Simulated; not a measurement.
# BaCl2, a composed functional: a self-consistent calculation at fixed positions

Program: an electronic-structure code (development build), plane waves with its own PAW datasets. The system is an isolated atom, molecule or cluster in a periodic box.

## Input

Lengths are in Å, energies in eV and positions fractional. Keys for the starting density, mixing and convergence are left out.

```yaml
crystal:
  lattice:
    - [14.839983, 0.0, 0.0]
    - [0.0, 16.963468, 0.0]
    - [0.0, 0.0, 13.120215]
  atoms:
    - { symbol: Ba, position: [0.500808106, 0.500619399, 0.496922535] }
    - { symbol: Cl, position: [0.603106019, 0.652789159, 0.551082043] }
    - { symbol: Cl, position: [0.396893981, 0.347210841, 0.448917957] }
kpoints:
  mp_grid: { grid: [1, 1, 1], shift: [0.0, 0.0, 0.0] }
magnetization:
  spin_polarized: false
scf:
  occupations: { method: fermi_dirac, width: 0.013 }
  lower_state_search: "off"
hamiltonian:
  pseudopotentials: { kind: paw }
  xc: { exchange: { b88: 0.26, rpbe: 0.74 }, correlation: pbe }
basis:
  ecutwfc: 420
```

## Result

- Free energy: -8134.1280 eV per cell, -2711.3760 eV per atom (its zero depends on the PAW datasets)
- Energy extrapolated to zero smearing: -8134.1280 eV per cell
- Valence electrons: 24
- k-points at the start of the run: 1
- Spin: not polarised

Electrons near each atom are the smooth valence density's integral over a sphere (radii in Å: Ba 1.40, Cl 1.28). The spheres may overlap, only waves up to 11 Å⁻¹ are summed, and the values aren't ionic charges.

| Atom | Electrons |
|---|---|
| Ba 1 | 7.27 |
| Cl 2 | 6.15 |
| Cl 3 | 6.15 |

Long-wave Fourier components of the smooth valence density, as its integral over the cell times exp(-iG·r), in electrons:

| h k l | d, Å | Re | Im |
|---|---|---|---|
| 0 1 0 | 16.963 | -17.0 | 0.03 |
| 1 0 0 | 14.840 | -20.2 | 0.04 |
| 0 0 1 | 13.120 | -22.2 | -0.16 |
| 1 1 0 | 11.169 | 7.63 | -0.07 |
| 1 -1 0 | 11.169 | 21.9 | -0.01 |
| 0 1 1 | 10.378 | 12.2 | 0.12 |
| 0 1 -1 | 10.378 | 19.5 | -0.18 |
| 1 0 1 | 9.829 | 16.0 | 0.11 |
| 1 0 -1 | 9.829 | 21.4 | -0.19 |
| 1 1 1 | 8.505 | -2.93 | -0.08 |
| 1 1 -1 | 8.505 | -11.7 | 0.21 |
| 1 -1 1 | 8.505 | -21.6 | -0.14 |
| 1 -1 -1 | 8.505 | -18.9 | 0.16 |
| 0 2 0 | 8.482 | 3.05 | -0.06 |

This state isn't known to be the ground state.
